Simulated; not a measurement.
# Zn2Ge2O6, B3LYP: a self-consistent calculation at fixed positions

Program: an electronic-structure code (development build), plane waves with its own PAW datasets. The cell is a known structure type with other elements put in, at an estimated volume. It was generated, and needn't be a real material.

## Input

Lengths are in Å, energies in eV and positions fractional. Keys for the starting density, mixing and convergence are left out.

```yaml
crystal:
  lattice:
    - [5.105538, 0.0, 0.0]
    - [-2.552769, 4.421534, 0.0]
    - [-2.552769, 1.473845, 5.495663]
  atoms:
    - { symbol: Zn, position: [0.0, 0.0, 0.0] }
    - { symbol: Zn, position: [0.5, 0.5, 0.5] }
    - { symbol: Ge, position: [0.25, 0.75, 0.75] }
    - { symbol: Ge, position: [0.75, 0.25, 0.25] }
    - { symbol: O, position: [0.5264, 0.75, 0.75] }
    - { symbol: O, position: [0.25, 0.0264, 0.75] }
    - { symbol: O, position: [0.9736, 0.4736, 0.75] }
    - { symbol: O, position: [0.4736, 0.25, 0.25] }
    - { symbol: O, position: [0.75, 0.9736, 0.25] }
    - { symbol: O, position: [0.0264, 0.5264, 0.25] }
kpoints:
  mp_grid: { grid: [3, 3, 2], shift: [0, 0, 0] }
magnetization:
  spin_polarized: false
scf:
  occupations: { method: fermi_dirac, width: 0.1255 }
hamiltonian:
  pseudopotentials: { kind: paw }
  xc: b3lyp
basis:
  ecutwfc: 420
```

## Result

The hybrid ran on the mesh above. Its free energy and density were then corrected to a 4×4×4 mesh, by adding the change that a BLYP run showed between the two meshes.

- Free energy: -18660.7074 eV per cell, -1866.0707 eV per atom (its zero depends on the PAW datasets)
- Valence electrons: 88
- k-points at the start of the run: 8
- Spin: not polarised

Electrons near each atom are the smooth valence density's integral over a sphere (radii in Å: Zn 1.40, Ge 1.40, O 0.95). The spheres may overlap, only waves up to 11 Å⁻¹ are summed, and the values aren't ionic charges.

| Atom | Electrons |
|---|---|
| Zn 1 | 10.76 |
| Zn 2 | 10.76 |
| Ge 3 | 19.24 |
| Ge 4 | 19.24 |
| O 5 | 6.18 |
| O 6 | 6.18 |
| O 7 | 6.18 |
| O 8 | 6.18 |
| O 9 | 6.18 |
| O 10 | 6.18 |

Long-wave Fourier components of the smooth valence density, as its integral over the cell times exp(-iG·r), in electrons:

| h k l | d, Å | Re | Im |
|---|---|---|---|
| 0 1 1 | 3.896 | -9.60 | 0.00 |
| 1 0 -1 | 3.896 | -9.60 | 0.00 |
| 1 -1 0 | 3.896 | -9.60 | 0.00 |
| 0 1 -1 | 3.015 | 42.0 | 0.00 |
| 1 0 1 | 3.015 | 42.0 | 0.00 |
| 1 -1 -2 | 3.015 | 42.0 | 0.00 |
| 0 0 2 | 2.748 | -28.5 | 0.00 |
| 1 1 0 | 2.553 | 22.1 | 0.00 |
| 1 -2 -1 | 2.553 | 22.1 | 0.00 |
| 2 -1 -1 | 2.553 | 22.1 | 0.00 |
| 1 1 -1 | 2.315 | -17.1 | 0.00 |
| 1 -2 0 | 2.315 | 17.1 | 0.00 |
| 1 -2 -2 | 2.315 | -17.1 | 0.00 |
| 1 1 1 | 2.315 | 17.1 | 0.00 |

This state isn't known to be the ground state.
